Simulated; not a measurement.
# PdSe, PBE +U: a self-consistent calculation at fixed positions

Program: an electronic-structure code (development build), plane waves with its own PAW datasets. The cell is a known structure type with other elements put in, at an estimated volume. It was generated, and needn't be a real material.

## Input

Lengths are in Å, energies in eV and positions fractional. Keys for the starting density, mixing and convergence are left out.

```yaml
crystal:
  lattice:
    - [0.0, 2.74908132, 2.74908132]
    - [2.74908132, 0.0, 2.74908132]
    - [2.74908132, 2.74908132, 0.0]
  atoms:
    - { symbol: Pd, position: [0.0, 0.0, 0.0], spin: 2.0 }
    - { symbol: Se, position: [0.5, 0.5, 0.5] }
kpoints:
  mp_grid: { grid: [6, 6, 6], shift: [0.0, 0.0, 0.0] }
magnetization:
  spin_polarized: true
scf:
  occupations: { method: fermi_dirac }
hamiltonian:
  pseudopotentials: { kind: paw }
  xc: pbe
  hubbard:
    projectors: all-electron-ortho-atomic
    sites: [{ species: Pd, l: d, u_eff: 2.21 }]
basis:
  ecutwfc: 420
```

## Result

- Free energy: -12441.4776 eV per cell, -6220.7388 eV per atom (its zero depends on the PAW datasets)
- Energy extrapolated to zero smearing: -12441.4525 eV per cell
- Valence electrons: 34
- k-points at the start of the run: 16
- Spin: collinear, with every site's spin moment under 0.01 μB

Electrons near each atom are the smooth valence density's integral over a sphere (radii in Å: Pd 1.40, Se 1.40). The spheres may overlap, only waves up to 11 Å⁻¹ are summed, and the values aren't ionic charges.

| Atom | Electrons |
|---|---|
| Pd 1 | 17.08 |
| Se 2 | 14.84 |

Eigenvalues of the Hubbard occupation matrices (spin up; spin down):

- Pd 1 4d: 0.83 0.83 0.99 0.99 0.99; 0.83 0.83 0.99 0.99 0.99

Long-wave Fourier components of the smooth valence density, as the integral over the cell of the density times exp(-iG·r), in electrons:

| h k l | d, Å | Re | Im |
|---|---|---|---|
| 1 1 1 | 3.174 | 0.97 | 0.00 |
| 0 0 1 | 3.174 | 0.97 | 0.00 |
| 0 1 0 | 3.174 | 0.97 | 0.00 |
| 1 0 0 | 3.174 | 0.97 | 0.00 |
| 0 1 1 | 2.749 | 21.0 | 0.00 |
| 1 0 1 | 2.749 | 21.0 | 0.00 |
| 1 1 0 | 2.749 | 21.0 | 0.00 |
| 1 1 2 | 1.944 | 14.7 | 0.00 |
| 1 -1 0 | 1.944 | 14.7 | 0.00 |
| 0 1 -1 | 1.944 | 14.7 | 0.00 |
| 1 0 -1 | 1.944 | 14.7 | 0.00 |
| 1 2 1 | 1.944 | 14.7 | 0.00 |
| 2 1 1 | 1.944 | 14.7 | 0.00 |
| 0 1 2 | 1.658 | -1.03 | 0.00 |

This state isn't known to be the ground state.
